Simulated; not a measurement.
# ErAg2, PBE +U: a self-consistent calculation at fixed positions

Program: an electronic-structure code (development build), plane waves with its own PAW datasets. The cell is strained, with displaced atoms. It was generated, and needn't be a real material.

## Input

Lengths are in Å, energies in eV and positions fractional. Keys for the starting density, mixing and convergence are left out.

```yaml
crystal:
  lattice:
    - [-0.041723, 3.74152, 0.015501]
    - [3.786128, -0.041723, 0.041154]
    - [1.820822, 1.830546, -4.587725]
  symmetry: { detect: false, time_reversal: true }
  atoms:
    - { symbol: Er, position: [0.021917, 0.991239, 0.964963] }
    - { symbol: Ag, position: [0.333534, 0.337092, 0.342042] }
    - { symbol: Ag, position: [0.671024, 0.695159, 0.65718] }
kpoints:
  mp_grid: { grid: [5, 5, 4], shift: [0.5, 0.5, 0.0] }
magnetization:
  spin_polarized: false
scf:
  occupations: { method: gaussian, width: 0.0829 }
hamiltonian:
  pseudopotentials: { kind: paw }
  xc: pbe
  hubbard:
    projectors: all-electron-ortho-atomic
    sites: [{ species: Er, l: f, u_eff: 6.09 }]
basis:
  ecutwfc: 420
```

## Result

- Free energy: -27266.2066 eV per cell, -9088.7355 eV per atom (its zero depends on the PAW datasets)
- Energy extrapolated to zero smearing: -27266.2024 eV per cell
- Valence electrons: 60
- k-points at the start of the run: 51
- Spin: not polarised

Electrons near each atom are the smooth valence density's integral over a sphere (radii in Å: Er 1.40, Ag 1.40). The spheres may overlap, only waves up to 11 Å⁻¹ are summed, and the values aren't ionic charges.

| Atom | Electrons |
|---|---|
| Er 1 | 20.12 |
| Ag 2 | 18.05 |
| Ag 3 | 18.10 |

Eigenvalues of the Hubbard occupation matrices (for one spin):

- Er 1 4f: 0.00 0.99 0.99 0.99 1.00 1.00 1.00

Long-wave Fourier components of the smooth valence density, as its integral over the cell times exp(-iG·r), in electrons:

| h k l | d, Å | Re | Im |
|---|---|---|---|
| 0 0 1 | 4.615 | 0.24 | 3.89 |
| 0 1 0 | 3.529 | 3.98 | 2.10 |
| 1 0 0 | 3.477 | 2.17 | -2.00 |
| 0 1 1 | 3.475 | 0.97 | 5.77 |
| 1 0 1 | 3.456 | 3.02 | 1.47 |
| 1 -1 0 | 2.691 | 36.3 | -0.60 |
| 1 1 1 | 2.631 | 35.8 | -0.73 |
| 0 1 -1 | 2.414 | 32.9 | -4.18 |
| 1 0 -1 | 2.386 | 32.1 | -4.66 |
| 1 0 2 | 2.366 | 32.0 | 3.45 |
| 0 1 2 | 2.362 | 31.0 | 3.83 |
| 1 -1 1 | 2.334 | 0.13 | -0.74 |
| 1 -1 -1 | 2.315 | 1.28 | -5.67 |
| 0 0 2 | 2.308 | 2.91 | 5.10 |

This state isn't known to be the ground state.
